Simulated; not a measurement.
# O8C4H4, a composed functional: a self-consistent calculation at fixed positions

Program: an electronic-structure code (development build), plane waves with its own PAW datasets. The cell is strained, with displaced atoms. It was generated, and needn't be a real material.

## Input

Lengths are in Å, energies in eV and positions fractional. Keys for the starting density, mixing and convergence are left out.

```yaml
crystal:
  lattice:
    - [5.253929, -0.00854, 0.009369]
    - [-0.009595, 5.897673, 0.104499]
    - [-2.347427, 0.088893, 4.793743]
  atoms:
    - { symbol: O, position: [0.342841, 0.598684, 0.190592] }
    - { symbol: O, position: [0.684404, 0.109052, 0.308225] }
    - { symbol: O, position: [0.694453, 0.394305, 0.820881] }
    - { symbol: O, position: [0.320608, 0.884593, 0.672963] }
    - { symbol: O, position: [0.172764, 0.380627, 0.80711] }
    - { symbol: O, position: [0.825745, 0.894892, 0.698246] }
    - { symbol: O, position: [0.833623, 0.606333, 0.177411] }
    - { symbol: O, position: [0.167324, 0.102229, 0.316113] }
    - { symbol: C, position: [0.359217, 0.492622, 0.996002] }
    - { symbol: C, position: [0.654487, 0.012368, 0.493758] }
    - { symbol: C, position: [0.645555, 0.502972, 0.010475] }
    - { symbol: C, position: [0.35145, 0.988709, 0.50693] }
    - { symbol: H, position: [0.002221, 0.400521, 0.796736] }
    - { symbol: H, position: [0.001212, 0.909544, 0.687476] }
    - { symbol: H, position: [0.008264, 0.577017, 0.187621] }
    - { symbol: H, position: [0.032557, 0.079329, 0.309712] }
kpoints:
  mp_grid: { grid: [4, 3, 4], shift: [0.0, 0.0, 0.0] }
magnetization:
  spin_polarized: false
scf:
  occupations: { method: cold, width: 0.0135 }
  lower_state_search: "off"
hamiltonian:
  pseudopotentials: { kind: paw }
  xc: { exchange: { rpw86: 0.82, pbe: 0.18 }, correlation: pbe }
basis:
  ecutwfc: 420
```

## Result

- Free energy: -5646.2492 eV per cell, -352.8906 eV per atom (its zero depends on the PAW datasets)
- Energy extrapolated to zero smearing: -5646.2492 eV per cell
- Valence electrons: 68
- k-points at the start of the run: 26
- Spin: not polarised

Electrons near each atom are the smooth valence density's integral over a sphere (radii in Å: O 0.95, C 1.06, H 0.66). The spheres may overlap, only waves up to 11 Å⁻¹ are summed, and the values aren't ionic charges.

| Atom | Electrons |
|---|---|
| O 1 | 5.91 |
| O 2 | 6.03 |
| O 3 | 5.83 |
| O 4 | 6.17 |
| O 5 | 6.21 |
| O 6 | 6.17 |
| O 7 | 6.31 |
| O 8 | 6.45 |
| C 9 | 5.64 |
| C 10 | 5.82 |
| C 11 | 5.74 |
| C 12 | 6.27 |
| H 13 | 1.31 |
| H 14 | 1.11 |
| H 15 | 1.20 |
| H 16 | 2.04 |

Long-wave Fourier components of the smooth valence density, as its integral over the cell times exp(-iG·r), in electrons:

| h k l | d, Å | Re | Im |
|---|---|---|---|
| 0 1 0 | 5.895 | -0.01 | -0.52 |
| 0 0 1 | 4.796 | 0.15 | -0.12 |
| 1 0 0 | 4.722 | -3.49 | 0.59 |
| 1 0 -1 | 4.489 | -0.25 | 0.86 |
| 0 1 1 | 3.786 | -23.2 | -0.22 |
| 1 1 0 | 3.708 | 1.08 | -1.18 |
| 1 -1 0 | 3.663 | 0.52 | 0.43 |
| 0 1 -1 | 3.657 | -22.5 | -0.49 |
| 1 -1 -1 | 3.609 | 6.10 | 0.07 |
| 1 1 -1 | 3.536 | 3.75 | 1.27 |
| 0 2 0 | 2.947 | 16.7 | 0.43 |
| 1 0 1 | 2.806 | 0.10 | 2.16 |
| 1 0 -2 | 2.660 | -5.67 | -1.23 |
| 2 0 -1 | 2.622 | 0.81 | 2.22 |

This state isn't known to be the ground state.
